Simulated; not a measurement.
# Ca2Cu4I2Se8, r2SCAN: a self-consistent calculation at fixed positions

Program: an electronic-structure code (development build), plane waves with its own PAW datasets. The cell is a known structure type with other elements put in, then strained and with its atoms displaced. It was generated, and needn't be a real material.

## Input

Lengths are in Å, energies in eV and positions fractional. Keys for the starting density, mixing and convergence are left out.

```yaml
crystal:
  lattice:
    - [8.323054, -0.010207, 0.231271]
    - [-0.008724, 7.092799, 0.016542]
    - [0.189222, 0.015837, 6.827872]
  atoms:
    - { symbol: Ca, position: [0.00577, 0.365746, 0.007687] }
    - { symbol: Ca, position: [0.510729, 0.657963, 0.502836] }
    - { symbol: Cu, position: [0.262666, 0.173961, 0.501702] }
    - { symbol: Cu, position: [0.240883, 0.815981, 0.03024] }
    - { symbol: Cu, position: [0.738327, 0.158273, 0.509531] }
    - { symbol: Cu, position: [0.722107, 0.837359, 0.965414] }
    - { symbol: I, position: [0.008794, 0.682684, 0.527799] }
    - { symbol: I, position: [0.516275, 0.313163, 0.982488] }
    - { symbol: Se, position: [0.235452, 0.16963, 0.13093] }
    - { symbol: Se, position: [0.257433, 0.813809, 0.59338] }
    - { symbol: Se, position: [0.761028, 0.17034, 0.115473] }
    - { symbol: Se, position: [0.733777, 0.835247, 0.599199] }
    - { symbol: Se, position: [0.976895, 0.32887, 0.662867] }
    - { symbol: Se, position: [0.503562, 0.711119, 0.146539] }
    - { symbol: Se, position: [0.990054, 0.667378, 0.106686] }
    - { symbol: Se, position: [0.482646, 0.336005, 0.636988] }
kpoints:
  mp_grid: { grid: [2, 3, 3], shift: [0.0, 0.0, 0.5] }
magnetization:
  spin_polarized: false
scf:
  occupations: { method: fermi_dirac, width: 0.073 }
  lower_state_search: "off"
hamiltonian:
  pseudopotentials: { kind: paw }
  xc: r2scan
basis:
  ecutwfc: 500
```

## Result

- Free energy: -89045.3229 eV per cell, -5565.3327 eV per atom (its zero depends on the PAW datasets)
- Energy extrapolated to zero smearing: -89045.2545 eV per cell
- Valence electrons: 258
- k-points at the start of the run: 10
- Spin: not polarised

Electrons near each atom are the smooth valence density's integral over a sphere (radii in Å: Ca 1.40, Cu 1.40, I 1.40, Se 1.40). The spheres may overlap, only waves up to 11 Å⁻¹ are summed, and the values aren't ionic charges.

| Atom | Electrons |
|---|---|
| Ca 1 | 9.18 |
| Ca 2 | 9.07 |
| Cu 3 | 18.26 |
| Cu 4 | 18.31 |
| Cu 5 | 18.32 |
| Cu 6 | 18.37 |
| I 7 | 15.13 |
| I 8 | 15.13 |
| Se 9 | 15.09 |
| Se 10 | 15.28 |
| Se 11 | 15.15 |
| Se 12 | 15.30 |
| Se 13 | 15.12 |
| Se 14 | 15.17 |
| Se 15 | 15.25 |
| Se 16 | 15.33 |

Long-wave Fourier components of the smooth valence density, as its integral over the cell times exp(-iG·r), in electrons:

| h k l | d, Å | Re | Im |
|---|---|---|---|
| 1 0 0 | 8.313 | -4.70 | 2.56 |
| 0 1 0 | 7.093 | 14.1 | 3.43 |
| 0 0 1 | 6.820 | -0.37 | 4.62 |
| 1 0 1 | 5.422 | -12.2 | 3.65 |
| 1 -1 0 | 5.403 | -8.89 | -3.86 |
| 1 1 0 | 5.389 | -4.69 | 11.9 |
| 1 0 -1 | 5.135 | 5.82 | 2.60 |
| 0 1 1 | 4.928 | 3.90 | 9.99 |
| 0 1 -1 | 4.904 | -8.76 | 22.7 |
| 1 1 1 | 4.312 | -9.60 | -7.28 |
| 1 -1 1 | 4.303 | -3.60 | 4.20 |
| 1 -1 -1 | 4.170 | -3.24 | -0.74 |
| 2 0 0 | 4.157 | -25.3 | -7.11 |
| 1 1 -1 | 4.149 | 10.4 | -0.76 |

This state isn't known to be the ground state.
